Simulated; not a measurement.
# Ag3Tb3Hf3, PBE: a self-consistent calculation at fixed positions

Program: an electronic-structure code (development build), plane waves with its own PAW datasets. The cell is a known structure type with other elements put in, at an estimated volume. It was generated, and needn't be a real material.

## Input

Lengths are in Å, energies in eV and positions fractional. Keys for the starting density, mixing and convergence are left out.

```yaml
crystal:
  lattice:
    - [7.13377798, 0.0, 0.0]
    - [-3.56688899, 6.17803286, 0.0]
    - [0.0, 0.0, 4.12885904]
  atoms:
    - { symbol: Ag, position: [0.0, 0.0, 0.0] }
    - { symbol: Tb, position: [0.5867, 0.0, 0.0] }
    - { symbol: Tb, position: [0.4133, 0.4133, 0.0] }
    - { symbol: Tb, position: [0.0, 0.5867, 0.0] }
    - { symbol: Hf, position: [0.2467, 0.0, 0.5] }
    - { symbol: Hf, position: [0.7533, 0.7533, 0.5] }
    - { symbol: Hf, position: [0.0, 0.2467, 0.5] }
    - { symbol: Ag, position: [0.3333, 0.6667, 0.5] }
    - { symbol: Ag, position: [0.6667, 0.3333, 0.5] }
kpoints:
  mp_grid: { grid: [3, 3, 4], shift: [0.0, 0.0, 0.0] }
magnetization:
  spin_polarized: true
scf:
  occupations: { method: fermi_dirac }
hamiltonian:
  pseudopotentials: { kind: paw }
  xc: pbe
basis:
  ecutwfc: 420
```

## Result

- Free energy: -99764.5705 eV per cell, -11084.9523 eV per atom (its zero depends on the PAW datasets)
- Energy extrapolated to zero smearing: -99764.1406 eV per cell
- Valence electrons: 192
- k-points at the start of the run: 19 (the crystal's symmetry wasn't imposed)
- Spin: collinear
- Total spin moment of the cell: about 6.5 μB

Electrons near each atom are the smooth valence density's integral over a sphere (radii in Å: Ag 1.40, Tb 1.40, Hf 1.40). The spheres may overlap, only waves up to 11 Å⁻¹ are summed, and the values aren't ionic charges. The spin moments are the program's own, from other spheres that don't overlap.

| Atom | Electrons | Spin moment, μB |
|---|---|---|
| Ag 1 | 18.64 | 0.01 |
| Tb 2 | 16.92 | -5.95 |
| Tb 3 | 16.92 | 5.98 |
| Tb 4 | 16.92 | 5.98 |
| Hf 5 | 24.18 | 0.04 |
| Hf 6 | 24.18 | 0.02 |
| Hf 7 | 24.18 | 0.03 |
| Ag 8 | 18.46 | 0.01 |
| Ag 9 | 18.46 | 0.01 |

Long-wave Fourier components of the smooth valence density, as its integral over the cell times exp(-iG·r), in electrons:

| h k l | d, Å | Re | Im |
|---|---|---|---|
| 1 0 0 | 6.178 | 12.6 | 0.00 |
| 1 -1 0 | 6.178 | 12.6 | 0.00 |
| 0 1 0 | 6.178 | 12.6 | 0.00 |
| 0 0 1 | 4.129 | -34.6 | 0.00 |
| 2 -1 0 | 3.567 | 7.56 | 12.5 |
| 1 1 0 | 3.567 | 7.56 | -12.5 |
| 1 -2 0 | 3.567 | 7.56 | -12.6 |
| 1 0 1 | 3.433 | -1.19 | 0.00 |
| 1 0 -1 | 3.433 | -1.19 | 0.00 |
| 1 -1 1 | 3.433 | -1.18 | 0.00 |
| 1 -1 -1 | 3.433 | -1.18 | 0.00 |
| 0 1 1 | 3.433 | -1.19 | 0.00 |
| 0 1 -1 | 3.433 | -1.19 | 0.00 |
| 2 0 0 | 3.089 | 5.02 | 0.00 |

This state isn't known to be the ground state. An open f shell has many self-consistent states, and a run often ends in a higher one.
